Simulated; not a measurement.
# K2La2O4, r2SCAN: a self-consistent calculation at fixed positions

Program: an electronic-structure code (development build), plane waves with its own PAW datasets. The cell is a slab in vacuum. It was generated, and needn't be a real material.

## Input

Lengths are in Å, energies in eV and positions fractional. Keys for the starting density, mixing and convergence are left out.

```yaml
crystal:
  lattice:
    - [3.687938, 0.0, 0.0]
    - [-1.844178, -6.302573, 0.0]
    - [0.0, 0.0, 18.389633]
  atoms:
    - { symbol: K, position: [0.798255, 0.022819, 0.067314] }
    - { symbol: K, position: [0.392153, 0.120655, 0.23541] }
    - { symbol: La, position: [0.124437, 0.580065, 0.156415] }
    - { symbol: La, position: [0.615171, 0.663354, 0.323271] }
    - { symbol: O, position: [0.172172, 0.72918, 0.025083] }
    - { symbol: O, position: [0.708226, 0.819712, 0.190796] }
    - { symbol: O, position: [0.506053, 0.328888, 0.09848] }
    - { symbol: O, position: [0.996969, 0.424811, 0.276101] }
kpoints:
  mp_grid: { grid: [5, 3, 1], shift: [0.0, 0.5, 0.0] }
magnetization:
  spin_polarized: false
scf:
  occupations: { method: fermi_dirac, width: 0.0192 }
  lower_state_search: "off"
hamiltonian:
  pseudopotentials: { kind: paw }
  xc: r2scan
basis:
  ecutwfc: 500
```

## Result

- Free energy: -17890.8605 eV per cell, -2236.3576 eV per atom (its zero depends on the PAW datasets)
- Energy extrapolated to zero smearing: -17890.8515 eV per cell
- Valence electrons: 64
- k-points at the start of the run: 8
- Spin: not polarised

Electrons near each atom are the smooth valence density's integral over a sphere (radii in Å: K 1.40, La 1.40, O 0.95). The spheres may overlap, only waves up to 11 Å⁻¹ are summed, and the values aren't ionic charges.

| Atom | Electrons |
|---|---|
| K 1 | 7.89 |
| K 2 | 7.90 |
| La 3 | 8.20 |
| La 4 | 8.13 |
| O 5 | 5.34 |
| O 6 | 5.63 |
| O 7 | 5.49 |
| O 8 | 5.62 |

Long-wave Fourier components of the smooth valence density, as the integral over the cell of the density times exp(-iG·r), in electrons:

| h k l | d, Å | Re | Im |
|---|---|---|---|
| 0 0 1 | 18.390 | 22.2 | -46.5 |
| 0 0 2 | 9.195 | -14.4 | -18.5 |
| 0 1 0 | 6.303 | -4.83 | 8.04 |
| 0 0 3 | 6.130 | 1.24 | -0.44 |
| 0 1 1 | 5.962 | 7.75 | 7.16 |
| 0 1 -1 | 5.962 | -0.34 | -4.18 |
| 0 1 2 | 5.199 | 3.65 | -2.45 |
| 0 1 -2 | 5.199 | 8.00 | 4.90 |
| 0 0 4 | 4.597 | 3.80 | -10.5 |
| 0 1 3 | 4.394 | -0.71 | 2.11 |
| 0 1 -3 | 4.394 | -2.11 | 5.64 |
| 0 1 4 | 3.714 | 2.60 | 1.25 |
| 0 1 -4 | 3.714 | 8.04 | -2.55 |
| 0 0 5 | 3.678 | -3.87 | -7.28 |

This state isn't known to be the ground state.
